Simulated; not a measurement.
# As8Sc4, PBE: a self-consistent calculation at fixed positions

Program: an electronic-structure code (development build), plane waves with its own PAW datasets. The cell is a known structure type with other elements put in, then strained and with its atoms displaced. It was generated, and needn't be a real material.

## Input

Lengths are in Å, energies in eV and positions fractional. Keys for the starting density, mixing and convergence are left out.

```yaml
crystal:
  lattice:
    - [5.835584, 0.004849, -0.020363]
    - [-2.913592, 5.03351, 0.001682]
    - [-0.033192, -0.015997, 9.480657]
  atoms:
    - { symbol: As, position: [0.969182, 0.994984, 0.001398] }
    - { symbol: As, position: [0.97593, 0.99405, 0.48018] }
    - { symbol: Sc, position: [0.364631, 0.700783, 0.050635] }
    - { symbol: Sc, position: [0.705958, 0.38017, 0.562037] }
    - { symbol: Sc, position: [0.378655, 0.722105, 0.43063] }
    - { symbol: Sc, position: [0.691623, 0.32389, 0.924052] }
    - { symbol: As, position: [0.845168, 0.637669, 0.254095] }
    - { symbol: As, position: [0.143093, 0.842283, 0.728499] }
    - { symbol: As, position: [0.285172, 0.15268, 0.246046] }
    - { symbol: As, position: [0.150217, 0.268172, 0.722361] }
    - { symbol: As, position: [0.796278, 0.104052, 0.2345] }
    - { symbol: As, position: [0.679741, 0.85074, 0.7344] }
kpoints:
  mp_grid: { grid: [4, 4, 2], shift: [0.0, 0.5, 0.0] }
magnetization:
  spin_polarized: false
scf:
  occupations: { method: gaussian, width: 0.1109 }
  lower_state_search: "off"
hamiltonian:
  pseudopotentials: { kind: paw }
  xc: pbe
basis:
  ecutwfc: 420
```

## Result

- Free energy: -47392.1376 eV per cell, -3949.3448 eV per atom (its zero depends on the PAW datasets)
- Energy extrapolated to zero smearing: -47392.1011 eV per cell
- Valence electrons: 164
- k-points at the start of the run: 16
- Spin: not polarised

Electrons near each atom are the smooth valence density's integral over a sphere (radii in Å: As 1.40, Sc 1.40). The spheres may overlap, only waves up to 11 Å⁻¹ are summed, and the values aren't ionic charges.

| Atom | Electrons |
|---|---|
| As 1 | 13.87 |
| As 2 | 13.95 |
| Sc 3 | 9.27 |
| Sc 4 | 9.30 |
| Sc 5 | 9.29 |
| Sc 6 | 9.26 |
| As 7 | 13.85 |
| As 8 | 13.95 |
| As 9 | 13.85 |
| As 10 | 13.99 |
| As 11 | 13.96 |
| As 12 | 13.91 |

Long-wave Fourier components of the smooth valence density, as its integral over the cell times exp(-iG·r), in electrons:

| h k l | d, Å | Re | Im |
|---|---|---|---|
| 0 0 1 | 9.480 | -4.24 | -1.19 |
| 1 0 0 | 5.053 | 25.7 | 9.93 |
| 1 -1 0 | 5.046 | 25.1 | 1.96 |
| 0 1 0 | 5.036 | 33.4 | 3.83 |
| 0 0 2 | 4.740 | -25.7 | -7.19 |
| 1 0 -1 | 4.473 | -9.57 | -0.30 |
| 1 -1 -1 | 4.462 | 2.87 | 1.31 |
| 0 1 -1 | 4.454 | 6.11 | -2.27 |
| 1 -1 1 | 4.446 | -9.29 | 4.16 |
| 1 0 1 | 4.445 | 5.71 | 3.92 |
| 0 1 1 | 4.441 | -3.49 | -3.26 |
| 1 0 -2 | 3.470 | -0.63 | 5.80 |
| 1 -1 -2 | 3.462 | -7.21 | 8.59 |
| 0 1 -2 | 3.458 | -3.54 | 4.33 |

This state isn't known to be the ground state.
